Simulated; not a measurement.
# Rh2Cr3As3, a composed functional: a self-consistent calculation at fixed positions

Program: an electronic-structure code (development build), plane waves with its own PAW datasets. The cell is a crystal's, with a point defect. It was generated, and needn't be a real material.

## Input

Lengths are in Å, energies in eV and positions fractional. Keys for the starting density, mixing and convergence are left out.

```yaml
crystal:
  lattice:
    - [6.729195, 0.03649, 0.049236]
    - [-3.332997, 5.547076, -0.004959]
    - [0.028675, 0.01322, 3.666475]
  atoms:
    - { symbol: Rh, position: [0.250514, 0.002544, 0.017349] }
    - { symbol: Rh, position: [0.018326, 0.260577, 0.025676] }
    - { symbol: Cr, position: [0.602796, 0.984798, 0.448627] }
    - { symbol: Cr, position: [0.414869, 0.426063, 0.548897] }
    - { symbol: Cr, position: [0.004034, 0.57101, 0.516211] }
    - { symbol: As, position: [0.050114, 0.052418, 0.468198] }
    - { symbol: As, position: [0.320012, 0.636694, 0.938662] }
    - { symbol: As, position: [0.675785, 0.33962, 0.988315] }
kpoints:
  mp_grid: { grid: [2, 2, 3], shift: [0, 0, 0] }
magnetization:
  spin_polarized: false
scf:
  occupations: { method: cold, width: 0.2706 }
hamiltonian:
  pseudopotentials: { kind: paw }
  xc: { exchange: pbe, correlation: pbe, exx: { coeff: 0.058 } }
basis:
  ecutwfc: 420
```

## Result

The hybrid ran on the mesh above. Its free energy and density were then corrected to a 3×3×5 mesh, by adding the change that a PBE run showed between the two meshes.

- Free energy: -37503.5513 eV per cell, -4687.9439 eV per atom (its zero depends on the PAW datasets)
- Valence electrons: 121
- k-points at the start of the run: 8
- Spin: not polarised

Electrons near each atom are the smooth valence density's integral over a sphere (radii in Å: Rh 1.40, Cr 1.40, As 1.40). The spheres may overlap, only waves up to 11 Å⁻¹ are summed, and the values aren't ionic charges.

| Atom | Electrons |
|---|---|
| Rh 1 | 16.44 |
| Rh 2 | 16.77 |
| Cr 3 | 12.94 |
| Cr 4 | 13.32 |
| Cr 5 | 13.12 |
| As 6 | 14.78 |
| As 7 | 14.54 |
| As 8 | 14.15 |

Long-wave Fourier components of the smooth valence density, as its integral over the cell times exp(-iG·r), in electrons:

| h k l | d, Å | Re | Im |
|---|---|---|---|
| 1 0 0 | 5.786 | 7.58 | -20.0 |
| 1 -1 0 | 5.730 | -6.04 | 5.08 |
| 0 1 0 | 5.565 | 0.77 | -19.3 |
| 0 0 1 | 3.666 | 4.72 | 0.44 |
| 2 -1 0 | 3.364 | 6.27 | -12.2 |
| 1 1 0 | 3.264 | 14.9 | -9.31 |
| 1 -2 0 | 3.234 | 10.2 | 7.50 |
| 1 0 1 | 3.120 | 2.30 | -13.9 |
| 1 -1 1 | 3.101 | -12.2 | -3.04 |
| 1 -1 -1 | 3.075 | -12.0 | -3.39 |
| 1 0 -1 | 3.074 | -5.96 | -4.20 |
| 0 1 1 | 3.071 | -6.80 | -22.4 |
| 0 1 -1 | 3.052 | 0.33 | 2.51 |
| 2 0 0 | 2.893 | 11.4 | -9.58 |

This state isn't known to be the ground state.
